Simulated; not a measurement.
# SnAs, a composed functional: a self-consistent calculation at fixed positions

Program: an electronic-structure code (development build), plane waves with its own PAW datasets. The cell is a known structure type with other elements put in, at an estimated volume. It was generated, and needn't be a real material.

## Input

Lengths are in Å, energies in eV and positions fractional. Keys for the starting density, mixing and convergence are left out.

```yaml
crystal:
  lattice:
    - [0.0, 3.913043, 0.0]
    - [3.913043, 0.0, 0.0]
    - [1.956522, 1.956522, -3.045351]
  atoms:
    - { symbol: Sn, position: [0.0, 0.0, 0.0] }
    - { symbol: As, position: [0.428, 0.428, 0.144] }
kpoints:
  mp_grid: { grid: [6, 6, 6], shift: [0.0, 0.0, 0.5] }
magnetization:
  spin_polarized: false
scf:
  occupations: { method: fermi_dirac }
  lower_state_search: "off"
hamiltonian:
  pseudopotentials: { kind: paw }
  xc: { exchange: r2scan, correlation: pbe }
basis:
  ecutwfc: 500
```

## Result

- Free energy: -10902.4319 eV per cell, -5451.2159 eV per atom (its zero depends on the PAW datasets)
- Energy extrapolated to zero smearing: -10902.4238 eV per cell
- Valence electrons: 29
- k-points at the start of the run: 28
- Spin: not polarised

Electrons near each atom are the smooth valence density's integral over a sphere (radii in Å: Sn 1.40, As 1.40). The spheres may overlap, only waves up to 11 Å⁻¹ are summed, and the values aren't ionic charges.

| Atom | Electrons |
|---|---|
| Sn 1 | 12.19 |
| As 2 | 14.17 |

Long-wave Fourier components of the smooth valence density, as the integral over the cell of the density times exp(-iG·r), in electrons:

| h k l | d, Å | Re | Im |
|---|---|---|---|
| 0 1 0 | 3.292 | -0.86 | -4.67 |
| 0 1 1 | 3.292 | -0.86 | 4.67 |
| 1 0 0 | 3.292 | -0.86 | -4.67 |
| 1 0 1 | 3.292 | -0.86 | 4.67 |
| 0 0 1 | 3.045 | 14.5 | -8.04 |
| 1 1 1 | 2.767 | 17.1 | 0.00 |
| 1 -1 0 | 2.767 | 17.1 | 0.00 |
| 1 1 0 | 2.048 | 9.89 | 5.71 |
| 1 1 2 | 2.048 | 9.89 | -5.71 |
| 1 -1 1 | 2.048 | 9.89 | -5.71 |
| 1 -1 -1 | 2.048 | 9.89 | 5.71 |
| 0 2 1 | 1.956 | 12.0 | 0.00 |
| 2 0 1 | 1.956 | 12.0 | 0.00 |
| 0 1 -1 | 1.802 | 3.14 | -6.14 |

This state isn't known to be the ground state.
